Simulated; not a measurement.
# W2Zn2, LDA: a self-consistent calculation at fixed positions

Program: an electronic-structure code (development build), plane waves with its own PAW datasets. The cell is a known structure type with other elements put in, then strained and with its atoms displaced. It was generated, and needn't be a real material.

## Input

Lengths are in Å, energies in eV and positions fractional. Keys for the starting density, mixing and convergence are left out.

```yaml
crystal:
  lattice:
    - [2.788503, -0.083557, -0.049257]
    - [-0.083557, 2.811142, -0.019478]
    - [-0.122973, -0.048629, 7.075333]
  atoms:
    - { symbol: W, position: [0.477511, 0.452466, 0.205832] }
    - { symbol: W, position: [0.57571, 0.510189, 0.755543] }
    - { symbol: Zn, position: [0.024767, 0.933991, 0.997] }
    - { symbol: Zn, position: [0.958176, 0.042073, 0.529281] }
kpoints:
  mp_grid: { grid: [6, 6, 3], shift: [0.0, 0.5, 0.5] }
magnetization:
  spin_polarized: false
scf:
  occupations: { method: fermi_dirac }
  lower_state_search: "off"
hamiltonian:
  pseudopotentials: { kind: paw }
  xc: lda
basis:
  ecutwfc: 420
```

## Result

- Free energy: -26748.7420 eV per cell, -6687.1855 eV per atom (its zero depends on the PAW datasets)
- Energy extrapolated to zero smearing: -26748.7015 eV per cell
- Valence electrons: 52
- k-points at the start of the run: 54
- Spin: not polarised

Electrons near each atom are the smooth valence density's integral over a sphere (radii in Å: W 1.40, Zn 1.40). The spheres may overlap, only waves up to 11 Å⁻¹ are summed, and the values aren't ionic charges.

| Atom | Electrons |
|---|---|
| W 1 | 12.69 |
| W 2 | 12.83 |
| Zn 3 | 12.52 |
| Zn 4 | 11.88 |

Long-wave Fourier components of the smooth valence density, as its integral over the cell times exp(-iG·r), in electrons:

| h k l | d, Å | Re | Im |
|---|---|---|---|
| 0 0 1 | 7.071 | 4.00 | 2.72 |
| 0 0 2 | 3.536 | 1.67 | -7.00 |
| 0 1 0 | 2.807 | 2.08 | -0.39 |
| 1 0 0 | 2.784 | 3.17 | 3.02 |
| 0 1 -1 | 2.623 | -0.29 | 3.68 |
| 1 0 -1 | 2.622 | 2.47 | -5.27 |
| 0 1 1 | 2.595 | -3.89 | 5.62 |
| 1 0 1 | 2.559 | -5.48 | -1.45 |
| 0 0 3 | 2.357 | -3.43 | 2.49 |
| 1 0 -2 | 2.226 | 21.1 | -1.07 |
| 0 1 -2 | 2.215 | 22.5 | 2.08 |
| 0 1 2 | 2.182 | 19.0 | 1.77 |
| 1 0 2 | 2.150 | 20.5 | -0.97 |
| 1 -1 0 | 2.039 | 18.5 | -2.45 |

This state isn't known to be the ground state.
